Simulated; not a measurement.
# Rb2Br6Mn2, r2SCAN: a self-consistent calculation at fixed positions

Program: an electronic-structure code (development build), plane waves with its own PAW datasets. The cell is a slab in vacuum. It was generated, and needn't be a real material.

## Input

Lengths are in Å, energies in eV and positions fractional. Keys for the starting density, mixing and convergence are left out.

```yaml
crystal:
  lattice:
    - [7.604498, 0.0, 0.0]
    - [-0.169192, 6.791366, 0.0]
    - [0.0, 0.0, 22.80737641]
  atoms:
    - { symbol: Rb, position: [0.460312, 0.762789, 0.42524698] }
    - { symbol: Rb, position: [0.962304, 0.279165, 0.52705058] }
    - { symbol: Br, position: [0.180017, 0.255449, 0.37268644] }
    - { symbol: Br, position: [0.716065, 0.738508, 0.58607263] }
    - { symbol: Br, position: [0.491453, 0.215213, 0.53232112] }
    - { symbol: Br, position: [0.266583, 0.733711, 0.59839838] }
    - { symbol: Br, position: [0.737287, 0.230386, 0.38389187] }
    - { symbol: Br, position: [0.978426, 0.777027, 0.43733154] }
    - { symbol: Mn, position: [0.475129, 0.021555, 0.62731356] }
    - { symbol: Mn, position: [0.485233, 0.482781, 0.62033898] }
kpoints:
  mp_grid: { grid: [3, 3, 1], shift: [0.0, 0.0, 0.0] }
magnetization:
  spin_polarized: false
scf:
  occupations: { method: cold, width: 0.0129 }
  lower_state_search: "off"
hamiltonian:
  pseudopotentials: { kind: paw }
  xc: r2scan
efield:
  axis: 3
  dipole_correction: true
  amplitude: -0.286
basis:
  ecutwfc: 500
```

## Result

- Free energy: -31119.9799 eV per cell, -3111.9980 eV per atom (its zero depends on the PAW datasets)
- Energy extrapolated to zero smearing: -31119.9792 eV per cell
- Valence electrons: 90
- k-points at the start of the run: 5
- Spin: not polarised

Electrons near each atom are the smooth valence density's integral over a sphere (radii in Å: Rb 1.40, Br 1.40, Mn 1.40). The spheres may overlap, only waves up to 11 Å⁻¹ are summed, and the values aren't ionic charges.

| Atom | Electrons |
|---|---|
| Rb 1 | 7.42 |
| Rb 2 | 7.42 |
| Br 3 | 5.84 |
| Br 4 | 6.05 |
| Br 5 | 6.04 |
| Br 6 | 6.10 |
| Br 7 | 5.86 |
| Br 8 | 5.96 |
| Mn 9 | 13.93 |
| Mn 10 | 14.00 |

Long-wave Fourier components of the smooth valence density, as its integral over the cell times exp(-iG·r), in electrons:

| h k l | d, Å | Re | Im |
|---|---|---|---|
| 0 0 1 | 22.807 | -72.3 | 15.0 |
| 0 0 2 | 11.404 | 29.7 | -21.7 |
| 0 0 3 | 7.603 | 14.0 | 16.8 |
| 1 0 0 | 7.602 | -27.2 | -2.48 |
| 1 0 1 | 7.212 | 21.4 | -20.0 |
| 1 0 -1 | 7.212 | 17.0 | 21.9 |
| 0 1 0 | 6.791 | 0.98 | -3.06 |
| 0 1 1 | 6.509 | -4.87 | 0.53 |
| 0 1 -1 | 6.509 | 3.89 | 2.85 |
| 1 0 2 | 6.325 | -3.02 | 31.5 |
| 1 0 -2 | 6.325 | 2.98 | -26.7 |
| 0 1 2 | 5.835 | 3.78 | 3.17 |
| 0 1 -2 | 5.835 | -4.73 | -1.83 |
| 0 0 4 | 5.702 | -37.6 | -3.91 |

This state isn't known to be the ground state.
